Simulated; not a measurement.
# As8Bi2Nb2, a composed functional: a self-consistent calculation at fixed positions

Program: an electronic-structure code (development build), plane waves with its own PAW datasets. The cell is a known structure type with other elements put in, at an estimated volume. It was generated, and needn't be a real material.

## Input

Lengths are in Å, energies in eV and positions fractional. Keys for the starting density, mixing and convergence are left out.

```yaml
crystal:
  lattice:
    - [4.324287, 6.725781, 0.0]
    - [4.324287, -6.725781, 0.0]
    - [4.528856, 0.0, -4.678317]
  atoms:
    - { symbol: As, position: [0.286, 0.2024, 0.6626] }
    - { symbol: As, position: [0.7976, 0.714, 0.8374] }
    - { symbol: As, position: [0.714, 0.7976, 0.3374] }
    - { symbol: As, position: [0.2024, 0.286, 0.1626] }
    - { symbol: Bi, position: [0.6212, 0.3788, 0.75] }
    - { symbol: Bi, position: [0.3788, 0.6212, 0.25] }
    - { symbol: Nb, position: [0.1445, 0.8555, 0.75] }
    - { symbol: Nb, position: [0.8555, 0.1445, 0.25] }
    - { symbol: As, position: [0.5738, 0.01, 0.7032] }
    - { symbol: As, position: [0.99, 0.4262, 0.7968] }
    - { symbol: As, position: [0.4262, 0.99, 0.2968] }
    - { symbol: As, position: [0.01, 0.5738, 0.2032] }
kpoints:
  mp_grid: { grid: [3, 3, 4], shift: [0.0, 0.0, 0.5] }
magnetization:
  spin_polarized: false
scf:
  occupations: { method: fermi_dirac }
  lower_state_search: "off"
hamiltonian:
  pseudopotentials: { kind: paw }
  xc: { exchange: r2scan, correlation: pbe }
basis:
  ecutwfc: 500
```

## Result

- Free energy: -72849.7519 eV per cell, -6070.8127 eV per atom (its zero depends on the PAW datasets)
- Energy extrapolated to zero smearing: -72849.6270 eV per cell
- Valence electrons: 176
- k-points at the start of the run: 12
- Spin: not polarised

Electrons near each atom are the smooth valence density's integral over a sphere (radii in Å: As 1.40, Bi 1.40, Nb 1.40). The spheres may overlap, only waves up to 11 Å⁻¹ are summed, and the values aren't ionic charges.

| Atom | Electrons |
|---|---|
| As 1 | 14.23 |
| As 2 | 14.23 |
| As 3 | 14.23 |
| As 4 | 14.23 |
| Bi 5 | 12.77 |
| Bi 6 | 12.77 |
| Nb 7 | 12.02 |
| Nb 8 | 12.02 |
| As 9 | 14.15 |
| As 10 | 14.15 |
| As 11 | 14.15 |
| As 12 | 14.15 |

Long-wave Fourier components of the smooth valence density, as its integral over the cell times exp(-iG·r), in electrons:

| h k l | d, Å | Re | Im |
|---|---|---|---|
| 1 -1 0 | 6.726 | -7.18 | 0.00 |
| 0 1 1 | 5.846 | -9.23 | 0.00 |
| 1 0 1 | 5.846 | 9.23 | 0.00 |
| 0 1 0 | 5.641 | 0.17 | 0.00 |
| 1 0 0 | 5.641 | 0.17 | 0.00 |
| 1 -1 1 | 3.841 | 38.7 | 0.00 |
| 1 -1 -1 | 3.841 | -38.7 | 0.00 |
| 1 -2 -1 | 3.689 | -9.20 | 0.00 |
| 2 -1 1 | 3.689 | 9.20 | 0.00 |
| 1 -2 0 | 3.636 | -8.24 | 0.00 |
| 2 -1 0 | 3.636 | -8.24 | 0.00 |
| 0 2 1 | 3.635 | -33.4 | 0.00 |
| 2 0 1 | 3.635 | 33.4 | 0.00 |
| 2 -2 0 | 3.363 | 20.4 | 0.00 |

This state isn't known to be the ground state.
